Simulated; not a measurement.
# Pb5LaNi, PBE with spin-orbit coupling: a self-consistent calculation at fixed positions

Program: an electronic-structure code (development build), plane waves with its own PAW datasets. The cell is a known structure type with other elements put in, at an estimated volume. It was generated, and needn't be a real material.

## Input

Lengths are in Å, energies in eV and positions fractional. Keys for the starting density, mixing and convergence are left out.

```yaml
crystal:
  lattice:
    - [4.942965, 0.0, 0.0]
    - [0.0, 4.942965, 0.0]
    - [0.0, 0.0, 7.913885]
  atoms:
    - { symbol: Pb, position: [0.0, 0.5, 0.3129] }
    - { symbol: Pb, position: [0.5, 0.0, 0.3129] }
    - { symbol: Pb, position: [0.0, 0.5, 0.6871] }
    - { symbol: Pb, position: [0.5, 0.0, 0.6871] }
    - { symbol: Pb, position: [0.5, 0.5, 0.0] }
    - { symbol: La, position: [0.0, 0.0, 0.0] }
    - { symbol: Ni, position: [0.0, 0.0, 0.5] }
kpoints:
  mp_grid: { grid: [4, 4, 3], shift: [0.5, 0.5, 0.0] }
magnetization:
  noncollinear: true
  spin_orbit: true
scf:
  occupations: { method: cold, width: 0.0234 }
hamiltonian:
  pseudopotentials: { kind: paw_fr }
  xc: pbe
basis:
  ecutwfc: 420
```

## Result

- Free energy: -71821.9708 eV per cell, -10260.2815 eV per atom (its zero depends on the PAW datasets)
- Energy extrapolated to zero smearing: -71821.9712 eV per cell
- Valence electrons: 99
- k-points at the start of the run: 6
- Spin: spinor wavefunctions, with every site's spin moment under 0.01 μB

Electrons near each atom are the smooth valence density's integral over a sphere (radii in Å: Pb 1.40, La 1.40, Ni 1.38). The spheres may overlap, only waves up to 11 Å⁻¹ are summed, and the values aren't ionic charges.

| Atom | Electrons |
|---|---|
| Pb 1 | 12.07 |
| Pb 2 | 12.07 |
| Pb 3 | 12.07 |
| Pb 4 | 12.07 |
| Pb 5 | 12.10 |
| La 6 | 8.16 |
| Ni 7 | 17.38 |

Long-wave Fourier components of the smooth valence density, as its integral over the cell times exp(-iG·r), in electrons:

| h k l | d, Å | Re | Im |
|---|---|---|---|
| 0 0 1 | 7.914 | -14.8 | 0.00 |
| 0 1 0 | 4.943 | 12.4 | 0.00 |
| 1 0 0 | 4.943 | 12.4 | 0.00 |
| 0 1 1 | 4.192 | -19.2 | 0.00 |
| 0 1 -1 | 4.192 | -19.2 | 0.00 |
| 1 0 1 | 4.192 | -19.2 | 0.00 |
| 1 0 -1 | 4.192 | -19.2 | 0.00 |
| 0 0 2 | 3.957 | 3.80 | 0.00 |
| 1 1 0 | 3.495 | -6.45 | 0.00 |
| 1 -1 0 | 3.495 | -6.45 | 0.00 |
| 1 1 1 | 3.197 | 10.6 | 0.00 |
| 1 1 -1 | 3.197 | 10.6 | 0.00 |
| 1 -1 1 | 3.197 | 10.6 | 0.00 |
| 1 -1 -1 | 3.197 | 10.6 | 0.00 |

This state isn't known to be the ground state.
